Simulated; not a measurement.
# Sb2Tb2Yb, a composed functional: a self-consistent calculation at fixed positions

Program: an electronic-structure code (development build), plane waves with its own PAW datasets. The cell is a known structure type with other elements put in, at an estimated volume. It was generated, and needn't be a real material.

## Input

Lengths are in Å, energies in eV and positions fractional. Keys for the starting density, mixing and convergence are left out.

```yaml
crystal:
  lattice:
    - [0.0, 4.733413, 0.0]
    - [4.733413, 0.0, 0.0]
    - [2.366706, 2.366706, -6.404249]
  atoms:
    - { symbol: Sb, position: [0.3863, 0.3863, 0.2274] }
    - { symbol: Sb, position: [0.6137, 0.6137, 0.7726] }
    - { symbol: Tb, position: [0.75, 0.25, 0.5] }
    - { symbol: Tb, position: [0.25, 0.75, 0.5] }
    - { symbol: Yb, position: [0.0, 0.0, 0.0] }
kpoints:
  mp_grid: { grid: [2, 2, 2], shift: [0, 0, 0] }
magnetization:
  spin_polarized: false
scf:
  occupations: { method: gaussian, width: 0.21 }
hamiltonian:
  pseudopotentials: { kind: paw }
  xc: { exchange: pbe, correlation: pbe, exx: { coeff: 0.441 } }
basis:
  ecutwfc: 420
```

## Result

The hybrid ran on the mesh above. Its free energy and density were then corrected to a 4×4×3 mesh, by adding the change that a PBE run showed between the two meshes.

- Free energy: -46647.6329 eV per cell, -9329.5266 eV per atom (its zero depends on the PAW datasets)
- Valence electrons: 92
- Spin: not polarised

Electrons near each atom are the smooth valence density's integral over a sphere (radii in Å: Sb 1.40, Tb 1.40, Yb 1.40). The spheres may overlap, only waves up to 11 Å⁻¹ are summed, and the values aren't ionic charges.

| Atom | Electrons |
|---|---|
| Sb 1 | 13.35 |
| Sb 2 | 13.35 |
| Tb 3 | 16.81 |
| Tb 4 | 16.81 |
| Yb 5 | 21.99 |

Long-wave Fourier components of the smooth valence density, as its integral over the cell times exp(-iG·r), in electrons:

| h k l | d, Å | Re | Im |
|---|---|---|---|
| 0 0 1 | 6.404 | -7.93 | 0.00 |
| 0 1 0 | 4.440 | 2.31 | 0.00 |
| 0 1 1 | 4.440 | 2.31 | 0.00 |
| 1 0 0 | 4.440 | 2.31 | 0.00 |
| 1 0 1 | 4.440 | 2.31 | 0.00 |
| 1 1 1 | 3.347 | 12.3 | 0.00 |
| 1 -1 0 | 3.347 | 12.3 | 0.00 |
| 0 0 2 | 3.202 | 23.0 | 0.00 |
| 0 1 2 | 3.170 | 27.2 | 0.00 |
| 0 1 -1 | 3.170 | 27.2 | 0.00 |
| 1 0 2 | 3.170 | 27.2 | 0.00 |
| 1 0 -1 | 3.170 | 27.2 | 0.00 |
| 1 1 0 | 2.966 | 41.5 | 0.00 |
| 1 1 2 | 2.966 | 41.5 | 0.00 |

This state isn't known to be the ground state.
